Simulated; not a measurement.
# Sr3Ge6Cd6, r2SCAN: a self-consistent calculation at fixed positions

Program: an electronic-structure code (development build), plane waves with its own PAW datasets. The cell is a slab in vacuum. It was generated, and needn't be a real material.

## Input

Lengths are in Å, energies in eV and positions fractional. Keys for the starting density, mixing and convergence are left out.

```yaml
crystal:
  lattice:
    - [4.587488, 0.0, 0.0]
    - [2.143483, -5.949001, 0.0]
    - [0.0, 0.0, 29.57652501]
  atoms:
    - { symbol: Sr, position: [0.938832, 0.060968, 0.32339659] }
    - { symbol: Sr, position: [0.776865, 0.275352, 0.46935084] }
    - { symbol: Sr, position: [0.600704, 0.494627, 0.61966053] }
    - { symbol: Ge, position: [0.255237, 0.392046, 0.37860193] }
    - { symbol: Ge, position: [0.106888, 0.585027, 0.53127186] }
    - { symbol: Ge, position: [0.935273, 0.817116, 0.6823683] }
    - { symbol: Ge, position: [0.477646, 0.985648, 0.41265446] }
    - { symbol: Ge, position: [0.280111, 0.19007, 0.56352415] }
    - { symbol: Ge, position: [0.128378, 0.414012, 0.71260992] }
    - { symbol: Cd, position: [0.655827, 0.623036, 0.36137941] }
    - { symbol: Cd, position: [0.472747, 0.833237, 0.50963979] }
    - { symbol: Cd, position: [0.323639, 0.063182, 0.65695108] }
    - { symbol: Cd, position: [0.233879, 0.512243, 0.28739008] }
    - { symbol: Cd, position: [0.083735, 0.736276, 0.43163084] }
    - { symbol: Cd, position: [0.892158, 0.941425, 0.58447426] }
kpoints:
  mp_grid: { grid: [4, 3, 1], shift: [0.0, 0.5, 0.0] }
magnetization:
  spin_polarized: false
scf:
  occupations: { method: fermi_dirac }
  lower_state_search: "off"
hamiltonian:
  pseudopotentials: { kind: paw }
  xc: r2scan
efield:
  axis: 3
  dipole_correction: true
  amplitude: 0.2
basis:
  ecutwfc: 500
```

## Result

- Free energy: -86092.9936 eV per cell, -5739.5329 eV per atom (its zero depends on the PAW datasets)
- Energy extrapolated to zero smearing: -86092.8824 eV per cell
- Valence electrons: 234
- k-points at the start of the run: 7
- Spin: not polarised

Electrons near each atom are the smooth valence density's integral over a sphere (radii in Å: Sr 1.40, Ge 1.40, Cd 1.40). The spheres may overlap, only waves up to 11 Å⁻¹ are summed, and the values aren't ionic charges.

| Atom | Electrons |
|---|---|
| Sr 1 | 7.95 |
| Sr 2 | 7.99 |
| Sr 3 | 7.99 |
| Ge 4 | 13.02 |
| Ge 5 | 12.96 |
| Ge 6 | 12.74 |
| Ge 7 | 12.97 |
| Ge 8 | 12.96 |
| Ge 9 | 12.61 |
| Cd 10 | 18.83 |
| Cd 11 | 18.78 |
| Cd 12 | 18.76 |
| Cd 13 | 18.67 |
| Cd 14 | 18.83 |
| Cd 15 | 18.80 |

Long-wave Fourier components of the smooth valence density, as its integral over the cell times exp(-iG·r), in electrons:

| h k l | d, Å | Re | Im |
|---|---|---|---|
| 0 0 1 | 29.576 | -162 | -1.54 |
| 0 0 2 | 14.788 | 24.9 | 1.52 |
| 0 0 3 | 9.859 | 46.3 | -1.31 |
| 0 0 4 | 7.394 | -24.2 | -0.19 |
| 0 1 0 | 5.949 | -1.14 | 28.8 |
| 0 0 5 | 5.915 | -11.9 | 8.54 |
| 0 1 1 | 5.832 | -1.47 | 6.54 |
| 0 1 -1 | 5.832 | -21.9 | -59.6 |
| 0 1 2 | 5.519 | 12.5 | -16.1 |
| 0 1 -2 | 5.519 | 39.5 | 55.7 |
| 0 1 3 | 5.093 | 0.35 | 0.17 |
| 0 1 -3 | 5.093 | -22.6 | -21.7 |
| 0 0 6 | 4.929 | 4.39 | -23.6 |
| 0 1 4 | 4.635 | -25.2 | 19.5 |

This state isn't known to be the ground state.
